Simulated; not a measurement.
# Nd2Co2SiC, r2SCAN +U: a self-consistent calculation at fixed positions

Program: an electronic-structure code (development build), plane waves with its own PAW datasets. The cell is strained, with displaced atoms. It was generated, and needn't be a real material.

## Input

Lengths are in Å, energies in eV and positions fractional. Keys for the starting density, mixing and convergence are left out.

```yaml
crystal:
  lattice:
    - [-1.998365, 2.921124, 4.299581]
    - [3.960956, 0.025775, -0.033628]
    - [2.037851, 3.01917, -4.349049]
  atoms:
    - { symbol: Nd, position: [0.321458, 0.803741, 0.724313] }
    - { symbol: Nd, position: [0.665759, 0.130435, 0.276326] }
    - { symbol: Co, position: [0.799845, 0.504499, 0.810651] }
    - { symbol: Co, position: [0.187844, 0.505192, 0.209202] }
    - { symbol: Si, position: [0.010556, 0.993522, 0.996078] }
    - { symbol: C, position: [0.496443, 0.494881, 0.495902] }
kpoints:
  mp_grid: { grid: [4, 5, 4], shift: [0.0, 0.0, 0.0] }
magnetization:
  spin_polarized: false
scf:
  occupations: { method: fermi_dirac }
hamiltonian:
  pseudopotentials: { kind: paw }
  xc: r2scan
  hubbard:
    projectors: all-electron-ortho-atomic
    sites:
      - { species: Co, l: d, u_eff: 3.03 }
      - { species: Nd, l: f, u_eff: 5.85 }
basis:
  ecutwfc: 500
```

## Result

- Free energy: -25831.6309 eV per cell, -4305.2718 eV per atom (its zero depends on the PAW datasets)
- Energy extrapolated to zero smearing: -25831.5216 eV per cell
- Valence electrons: 70
- k-points at the start of the run: 42
- Spin: not polarised

Electrons near each atom are the smooth valence density's integral over a sphere (radii in Å: Nd 1.40, Co 1.39, Si 1.40, C 1.06). The spheres may overlap, only waves up to 11 Å⁻¹ are summed, and the values aren't ionic charges.

| Atom | Electrons |
|---|---|
| Nd 1 | 11.66 |
| Nd 2 | 11.68 |
| Co 3 | 17.46 |
| Co 4 | 17.59 |
| Si 5 | 3.72 |
| C 6 | 3.97 |

Eigenvalues of the Hubbard occupation matrices (for one spin):

- Nd 1 4f: 0.00 0.01 0.01 0.01 0.01 0.75 0.99
- Nd 2 4f: 0.00 0.01 0.01 0.01 0.01 0.74 0.98
- Co 3 3d: 0.74 0.76 0.78 0.84 0.89
- Co 4 3d: 0.73 0.75 0.77 0.86 0.88

Long-wave Fourier components of the smooth valence density, as its integral over the cell times exp(-iG·r), in electrons:

| h k l | d, Å | Re | Im |
|---|---|---|---|
| 0 0 1 | 4.928 | 5.40 | -0.60 |
| 1 0 0 | 4.852 | 0.10 | -0.24 |
| 1 0 -1 | 4.307 | 19.7 | 2.11 |
| 1 -1 -1 | 3.622 | -26.8 | -4.10 |
| 0 1 0 | 3.575 | -20.5 | 2.54 |
| 0 1 1 | 3.315 | -17.7 | -1.80 |
| 1 -1 0 | 3.275 | -19.7 | 1.60 |
| 1 0 1 | 2.970 | -3.96 | 1.00 |
| 1 -1 -2 | 2.657 | 6.92 | -3.26 |
| 2 -1 -1 | 2.613 | 2.94 | -2.75 |
| 1 0 -2 | 2.602 | 13.0 | 1.42 |
| 0 1 -1 | 2.601 | 3.30 | 1.50 |
| 1 1 0 | 2.597 | 0.02 | 1.35 |
| 2 0 -1 | 2.568 | 16.8 | 1.89 |

This state isn't known to be the ground state.
